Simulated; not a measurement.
# CdNa4P2, a composed functional +U: a self-consistent calculation at fixed positions

Program: an electronic-structure code (development build), plane waves with its own PAW datasets. The cell is strained, with displaced atoms. It was generated, and needn't be a real material.

## Input

Lengths are in Å, energies in eV and positions fractional. Keys for the starting density, mixing and convergence are left out.

```yaml
crystal:
  lattice:
    - [2.812324, 4.851436, -0.008985]
    - [-2.820572, 4.856198, 0.023099]
    - [-2.868621, 1.633219, 8.916137]
  atoms:
    - { symbol: Cd, position: [0.954245, 0.977901, 0.988758] }
    - { symbol: Na, position: [0.431349, 0.201562, 0.219017] }
    - { symbol: Na, position: [0.613377, 0.770121, 0.837618] }
    - { symbol: P, position: [0.114345, 0.782917, 0.272336] }
    - { symbol: P, position: [0.966476, 0.140777, 0.758435] }
    - { symbol: Na, position: [0.248177, 0.581899, 0.603606] }
    - { symbol: Na, position: [0.875224, 0.340263, 0.362797] }
kpoints:
  mp_grid: { grid: [4, 4, 2], shift: [0.0, 0.0, 0.0] }
magnetization:
  spin_polarized: false
scf:
  occupations: { method: fermi_dirac }
  lower_state_search: "off"
hamiltonian:
  pseudopotentials: { kind: paw }
  xc: { exchange: r2scan, correlation: pbe }
  hubbard:
    projectors: all-electron-ortho-atomic
    sites: [{ species: Cd, l: d, u_eff: 8.72 }]
basis:
  ecutwfc: 500
```

## Result

- Free energy: -15741.7509 eV per cell, -2248.8216 eV per atom (its zero depends on the PAW datasets)
- Energy extrapolated to zero smearing: -15741.7498 eV per cell
- Valence electrons: 66
- k-points at the start of the run: 20
- Spin: not polarised

Electrons near each atom are the smooth valence density's integral over a sphere (radii in Å: Cd 1.40, Na 1.40, P 1.39). The spheres may overlap, only waves up to 11 Å⁻¹ are summed, and the values aren't ionic charges.

| Atom | Electrons |
|---|---|
| Cd 1 | 19.02 |
| Na 2 | 8.15 |
| Na 3 | 8.14 |
| P 4 | 4.27 |
| P 5 | 4.61 |
| Na 6 | 8.12 |
| Na 7 | 8.14 |

Eigenvalues of the Hubbard occupation matrices (for one spin):

- Cd 1 4d: 0.98 1.00 1.00 1.00 1.00

Long-wave Fourier components of the smooth valence density, as its integral over the cell times exp(-iG·r), in electrons:

| h k l | d, Å | Re | Im |
|---|---|---|---|
| 0 0 1 | 8.897 | 12.3 | -1.03 |
| 0 1 1 | 4.806 | 11.0 | 5.82 |
| 1 0 0 | 4.782 | 15.2 | 2.69 |
| 1 1 0 | 4.773 | 15.5 | 6.69 |
| 1 0 -1 | 4.586 | 9.75 | 9.73 |
| 1 1 1 | 4.566 | 10.8 | 6.55 |
| 0 1 0 | 4.563 | 11.8 | 0.67 |
| 0 0 2 | 4.449 | -0.20 | 7.74 |
| 0 1 2 | 3.958 | 8.91 | 11.4 |
| 1 1 -1 | 3.920 | 3.05 | 1.97 |
| 1 0 1 | 3.917 | 5.57 | 8.61 |
| 1 0 -2 | 3.612 | 34.7 | -2.14 |
| 1 1 2 | 3.596 | 34.8 | 4.20 |
| 0 1 -1 | 3.580 | 38.0 | 5.10 |

This state isn't known to be the ground state.
